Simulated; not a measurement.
# Na2O8V2Ca2, LDA: a self-consistent calculation at fixed positions

Program: an electronic-structure code (development build), plane waves with its own PAW datasets. The cell is strained, with displaced atoms. It was generated, and needn't be a real material.

## Input

Lengths are in Å, energies in eV and positions fractional. Keys for the starting density, mixing and convergence are left out.

```yaml
crystal:
  lattice:
    - [3.00830633, 4.77687683, -0.01906228]
    - [2.97835988, -4.75791559, -0.00918492]
    - [0.03434011, 0.00760306, -7.25054372]
  atoms:
    - { symbol: Na, position: [0.48961216, 0.49724666, 0.9952031] }
    - { symbol: Na, position: [0.4901446, 0.50450849, 0.49549003] }
    - { symbol: O, position: [0.24071148, 0.73666998, 0.4217434] }
    - { symbol: O, position: [0.7621053, 0.26512701, 0.94751784] }
    - { symbol: O, position: [0.73973842, 0.24782964, 0.55667837] }
    - { symbol: O, position: [0.23456718, 0.74231891, 0.05332276] }
    - { symbol: O, position: [0.69974812, 0.83667473, 0.76184314] }
    - { symbol: O, position: [0.26665322, 0.16322079, 0.24145152] }
    - { symbol: O, position: [0.83212917, 0.72939157, 0.24629839] }
    - { symbol: O, position: [0.18484705, 0.29445611, 0.74781838] }
    - { symbol: V, position: [0.8542167, 0.13968939, 0.74259469] }
    - { symbol: V, position: [0.1261979, 0.84665896, 0.24700699] }
    - { symbol: Ca, position: [0.16556493, 0.81942594, 0.75371639] }
    - { symbol: Ca, position: [0.82307423, 0.1705218, 0.23295021] }
kpoints:
  mp_grid: { grid: [4, 4, 3], shift: [0.0, 0.5, 0.0] }
magnetization:
  spin_polarized: false
scf:
  occupations: { method: fermi_dirac, width: 0.0324 }
  lower_state_search: "off"
hamiltonian:
  pseudopotentials: { kind: paw }
  xc: lda
basis:
  ecutwfc: 420
```

## Result

- Free energy: -16653.9349 eV per cell, -1189.5668 eV per atom (its zero depends on the PAW datasets)
- Energy extrapolated to zero smearing: -16653.9349 eV per cell
- Valence electrons: 112
- k-points at the start of the run: 24
- Spin: not polarised

Electrons near each atom are the smooth valence density's integral over a sphere (radii in Å: Na 1.40, O 0.95, V 1.40, Ca 1.40). The spheres may overlap, only waves up to 11 Å⁻¹ are summed, and the values aren't ionic charges.

| Atom | Electrons |
|---|---|
| Na 1 | 8.33 |
| Na 2 | 8.31 |
| O 3 | 5.72 |
| O 4 | 5.63 |
| O 5 | 5.65 |
| O 6 | 5.68 |
| O 7 | 5.86 |
| O 8 | 5.79 |
| O 9 | 5.96 |
| O 10 | 5.69 |
| V 11 | 15.47 |
| V 12 | 16.55 |
| Ca 13 | 8.37 |
| Ca 14 | 8.45 |

Long-wave Fourier components of the smooth valence density, as its integral over the cell times exp(-iG·r), in electrons:

| h k l | d, Å | Re | Im |
|---|---|---|---|
| 0 0 1 | 7.250 | 2.07 | -0.75 |
| 1 0 0 | 5.084 | 9.15 | -0.52 |
| 0 1 0 | 5.056 | 6.37 | 0.93 |
| 1 -1 0 | 4.767 | -2.94 | 1.47 |
| 1 0 1 | 4.181 | -10.2 | -2.37 |
| 0 1 1 | 4.160 | 12.6 | -0.15 |
| 1 0 -1 | 4.145 | 12.3 | 2.38 |
| 0 1 -1 | 4.134 | -12.2 | 0.67 |
| 1 -1 1 | 3.987 | -21.4 | -1.21 |
| 1 -1 -1 | 3.980 | 20.8 | -0.14 |
| 0 0 2 | 3.625 | -22.0 | -0.71 |
| 1 1 0 | 2.993 | 41.5 | 4.32 |
| 1 0 2 | 2.965 | -29.0 | -1.99 |
| 0 1 2 | 2.956 | -35.1 | -3.86 |

This state isn't known to be the ground state.
